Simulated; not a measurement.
# N8Si6, a composed functional: a self-consistent calculation at fixed positions

Program: an electronic-structure code (development build), plane waves with its own PAW datasets. The cell matches entry 1534043 of the Crystallography Open Database, at 1.041 times its volume per atom.

## Input

Lengths are in Å, energies in eV and positions fractional. Keys for the starting density, mixing and convergence are left out.

```yaml
crystal:
  lattice:
    - [-3.281033, 3.281033, 3.281033]
    - [3.281033, -3.281033, 3.281033]
    - [3.281033, 3.281033, -3.281033]
  atoms:
    - { symbol: "N", position: [0.5628, 0.5628, 0.5628] }
    - { symbol: "N", position: [0.4372, 0.5, 0.0] }
    - { symbol: "N", position: [0.5, 0.0, 0.9372] }
    - { symbol: "N", position: [0.0, 0.4372, 0.5] }
    - { symbol: "N", position: [0.9372, 0.5, 0.0] }
    - { symbol: "N", position: [0.0628, 0.0628, 0.0628] }
    - { symbol: "N", position: [0.0, 0.9372, 0.5] }
    - { symbol: "N", position: [0.5, 0.0, 0.4372] }
    - { symbol: Si, position: [0.25, 0.125, 0.875] }
    - { symbol: Si, position: [0.875, 0.25, 0.125] }
    - { symbol: Si, position: [0.75, 0.375, 0.625] }
    - { symbol: Si, position: [0.625, 0.75, 0.375] }
    - { symbol: Si, position: [0.125, 0.875, 0.25] }
    - { symbol: Si, position: [0.375, 0.625, 0.75] }
kpoints:
  mp_grid: { grid: [4, 4, 4], shift: [0.0, 0.0, 0.0] }
magnetization:
  spin_polarized: false
scf:
  occupations: { method: fermi_dirac, width: 0.0714 }
  lower_state_search: "off"
hamiltonian:
  pseudopotentials: { kind: paw }
  xc:
    exchange: { pbe: { weight: 1.0, kappa: 1.107, mu: 0.2522 } }
    correlation: pbesol
basis:
  ecutwfc: 420
```

## Result

- Free energy: -6990.0223 eV per cell, -499.2873 eV per atom (its zero depends on the PAW datasets)
- Energy extrapolated to zero smearing: -6990.0223 eV per cell
- Valence electrons: 64
- k-points at the start of the run: 8
- Spin: not polarised

Electrons near each atom are the smooth valence density's integral over a sphere (radii in Å: N 1.02, Si 1.40). The spheres may overlap, only waves up to 11 Å⁻¹ are summed, and the values aren't ionic charges.

| Atom | Electrons |
|---|---|
| N 1 | 5.28 |
| N 2 | 5.28 |
| N 3 | 5.28 |
| N 4 | 5.28 |
| N 5 | 5.28 |
| N 6 | 5.28 |
| N 7 | 5.28 |
| N 8 | 5.28 |
| Si 9 | 5.22 |
| Si 10 | 5.22 |
| Si 11 | 5.22 |
| Si 12 | 5.22 |
| Si 13 | 5.22 |
| Si 14 | 5.22 |

Long-wave Fourier components of the smooth valence density, as its integral over the cell times exp(-iG·r), in electrons:

| h k l | d, Å | Re | Im |
|---|---|---|---|
| 0 1 1 | 2.679 | -0.79 | -6.50 |
| 0 1 -2 | 2.679 | -0.79 | -6.50 |
| 0 2 -1 | 2.679 | 0.79 | -6.50 |
| 1 0 1 | 2.679 | -0.79 | -6.50 |
| 1 0 -2 | 2.679 | 0.79 | 6.50 |
| 1 1 0 | 2.679 | -0.79 | -6.50 |
| 1 1 -2 | 2.679 | 0.79 | 6.50 |
| 1 -2 0 | 2.679 | -0.79 | -6.50 |
| 1 -2 1 | 2.679 | 0.79 | 6.50 |
| 2 0 -1 | 2.679 | -0.79 | 6.50 |
| 2 -1 0 | 2.679 | 0.79 | -6.50 |
| 2 -1 -1 | 2.679 | 0.79 | -6.50 |
| 0 0 2 | 2.320 | 18.1 | 0.00 |
| 0 2 0 | 2.320 | 18.1 | 0.00 |

This state isn't known to be the ground state.
